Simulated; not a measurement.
# Pb4Fe3P8Cl, PBE: a self-consistent calculation at fixed positions

Program: an electronic-structure code (development build), plane waves with its own PAW datasets. The cell is a known structure type with other elements put in, then strained and with its atoms displaced. It was generated, and needn't be a real material.

## Input

Lengths are in Å, energies in eV and positions fractional. Keys for the starting density, mixing and convergence are left out.

```yaml
crystal:
  lattice:
    - [4.293859, 0.002642, -0.013254]
    - [0.002642, 4.284538, -0.007302]
    - [-0.051764, -0.028519, 16.778989]
  atoms:
    - { symbol: Pb, position: [0.013424, 0.027018, 0.999672] }
    - { symbol: Pb, position: [0.966167, 0.970809, 0.233417] }
    - { symbol: Pb, position: [0.9863, 0.007948, 0.507041] }
    - { symbol: Pb, position: [0.974607, 0.001938, 0.747285] }
    - { symbol: Fe, position: [0.543333, 0.476614, 0.35334] }
    - { symbol: Fe, position: [0.533771, 0.512413, 0.617276] }
    - { symbol: Fe, position: [0.484215, 0.481467, 0.866491] }
    - { symbol: P, position: [0.465271, 0.987605, 0.345317] }
    - { symbol: P, position: [0.006297, 0.501548, 0.34031] }
    - { symbol: P, position: [0.516421, 0.520683, 0.479821] }
    - { symbol: P, position: [0.529339, 0.995948, 0.603531] }
    - { symbol: P, position: [0.017762, 0.489122, 0.615097] }
    - { symbol: P, position: [0.497091, 0.47132, 0.750135] }
    - { symbol: P, position: [0.495286, 0.983875, 0.924062] }
    - { symbol: P, position: [0.988539, 0.477697, 0.921427] }
    - { symbol: Cl, position: [0.481381, 0.516393, 0.119571] }
kpoints:
  mp_grid: { grid: [4, 4, 1], shift: [0.0, 0.0, 0.5] }
magnetization:
  spin_polarized: false
scf:
  occupations: { method: fermi_dirac }
  lower_state_search: "off"
hamiltonian:
  pseudopotentials: { kind: paw }
  xc: pbe
basis:
  ecutwfc: 420
```

## Result

- Free energy: -68186.7263 eV per cell, -4261.6704 eV per atom (its zero depends on the PAW datasets)
- Energy extrapolated to zero smearing: -68186.5043 eV per cell
- Valence electrons: 151
- k-points at the start of the run: 10
- Spin: not polarised

Electrons near each atom are the smooth valence density's integral over a sphere (radii in Å: Pb 1.40, Fe 1.40, P 1.39, Cl 1.28). The spheres may overlap, only waves up to 11 Å⁻¹ are summed, and the values aren't ionic charges.

| Atom | Electrons |
|---|---|
| Pb 1 | 12.30 |
| Pb 2 | 11.91 |
| Pb 3 | 12.11 |
| Pb 4 | 11.90 |
| Fe 5 | 16.78 |
| Fe 6 | 16.96 |
| Fe 7 | 16.39 |
| P 8 | 4.69 |
| P 9 | 4.84 |
| P 10 | 4.58 |
| P 11 | 4.90 |
| P 12 | 4.84 |
| P 13 | 4.98 |
| P 14 | 4.68 |
| P 15 | 4.73 |
| Cl 16 | 6.12 |

Long-wave Fourier components of the smooth valence density, as its integral over the cell times exp(-iG·r), in electrons:

| h k l | d, Å | Re | Im |
|---|---|---|---|
| 0 0 1 | 16.779 | -13.5 | 12.6 |
| 0 0 2 | 8.389 | -0.43 | 11.8 |
| 0 0 3 | 5.593 | 11.9 | 18.6 |
| 1 0 0 | 4.294 | -11.3 | 8.06 |
| 0 1 0 | 4.285 | -11.8 | -2.57 |
| 0 0 4 | 4.195 | -10.5 | -9.71 |
| 1 0 -1 | 4.166 | 7.37 | -0.12 |
| 0 1 -1 | 4.155 | 6.59 | 5.15 |
| 1 0 1 | 4.154 | 10.0 | -13.8 |
| 0 1 1 | 4.148 | 10.7 | -8.60 |
| 1 0 -2 | 3.832 | 1.92 | 8.00 |
| 0 1 -2 | 3.821 | -0.57 | 9.04 |
| 1 0 2 | 3.813 | 4.45 | -14.4 |
| 0 1 2 | 3.811 | 9.00 | -13.1 |

This state isn't known to be the ground state.
